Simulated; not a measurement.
# Mn2Ta2N2, PBE with spin-orbit coupling: a self-consistent calculation at fixed positions

Program: an electronic-structure code (development build), plane waves with its own PAW datasets. The cell is a known structure type with other elements put in, at an estimated volume. It was generated, and needn't be a real material.

## Input

Lengths are in Å, energies in eV and positions fractional. Keys for the starting density, mixing and convergence are left out.

```yaml
crystal:
  lattice:
    - [3.001974, 0.0, 0.0]
    - [0.0, 3.001974, 0.0]
    - [0.0, 0.0, 7.599935]
  atoms:
    - { symbol: Mn, position: [0.0, 0.5, 0.9], spin: 4.5, spin_axis: [0.0, 0.0, 1.0] }
    - { symbol: Mn, position: [0.5, 0.0, 0.1], spin: -4.5, spin_axis: [0.0, 0.0, 1.0] }
    - { symbol: Ta, position: [0.0, 0.5, 0.335] }
    - { symbol: Ta, position: [0.5, 0.0, 0.665] }
    - { symbol: "N", position: [0.0, 0.5, 0.617] }
    - { symbol: "N", position: [0.5, 0.0, 0.383] }
kpoints:
  mp_grid: { grid: [6, 6, 3], shift: [0.5, 0.5, 0.0] }
magnetization:
  noncollinear: true
  spin_orbit: true
scf:
  occupations: { method: fermi_dirac }
hamiltonian:
  pseudopotentials: { kind: paw_fr }
  xc: pbe
total_charge: 1
basis:
  ecutwfc: 420
```

## Result

- Free energy: -28498.4349 eV per cell, -4749.7391 eV per atom (its zero depends on the PAW datasets)
- Energy extrapolated to zero smearing: -28498.3447 eV per cell
- Valence electrons: 65
- k-points at the start of the run: 15
- Spin: spinor wavefunctions
- Total spin moment of the cell: about (0.0, 0.0, 0.0) μB

Electrons near each atom are the smooth valence density's integral over a sphere (radii in Å: Mn 1.40, Ta 1.40, N 1.02). The spheres may overlap, only waves up to 11 Å⁻¹ are summed, and the values aren't ionic charges. The spin moments are the program's own, under a smooth weight round each atom that overlaps its neighbours', so an atom can show some of a neighbour's spin and they needn't add up to the total.

| Atom | Electrons | Spin moment (x, y, z), μB |
|---|---|---|
| Mn 1 | 14.52 | 0.00, 0.00, 2.18 |
| Mn 2 | 14.52 | 0.00, 0.00, -2.18 |
| Ta 3 | 11.48 | 0.00, 0.00, 0.11 |
| Ta 4 | 11.48 | 0.00, 0.00, -0.11 |
| N 5 | 5.12 | 0.00, 0.00, 0.03 |
| N 6 | 5.12 | 0.00, 0.00, -0.03 |

Long-wave Fourier components of the smooth valence density, as its integral over the cell times exp(-iG·r), in electrons:

| h k l | d, Å | Re | Im |
|---|---|---|---|
| 0 0 1 | 7.600 | 4.13 | 0.00 |
| 0 0 2 | 3.800 | 0.11 | 0.00 |
| 0 1 1 | 2.792 | 0.00 | -5.59 |
| 0 1 -1 | 2.792 | 0.00 | 5.59 |
| 1 0 1 | 2.792 | 0.00 | 5.59 |
| 1 0 -1 | 2.792 | 0.00 | -5.59 |
| 0 0 3 | 2.533 | 8.04 | 0.00 |
| 0 1 2 | 2.356 | 0.00 | -19.3 |
| 0 1 -2 | 2.356 | 0.00 | 19.3 |
| 1 0 2 | 2.356 | 0.00 | 19.3 |
| 1 0 -2 | 2.356 | 0.00 | -19.3 |
| 1 1 0 | 2.123 | -28.0 | 0.00 |
| 1 -1 0 | 2.123 | -28.0 | 0.00 |
| 1 1 1 | 2.045 | -5.34 | 0.00 |

This state isn't known to be the ground state.
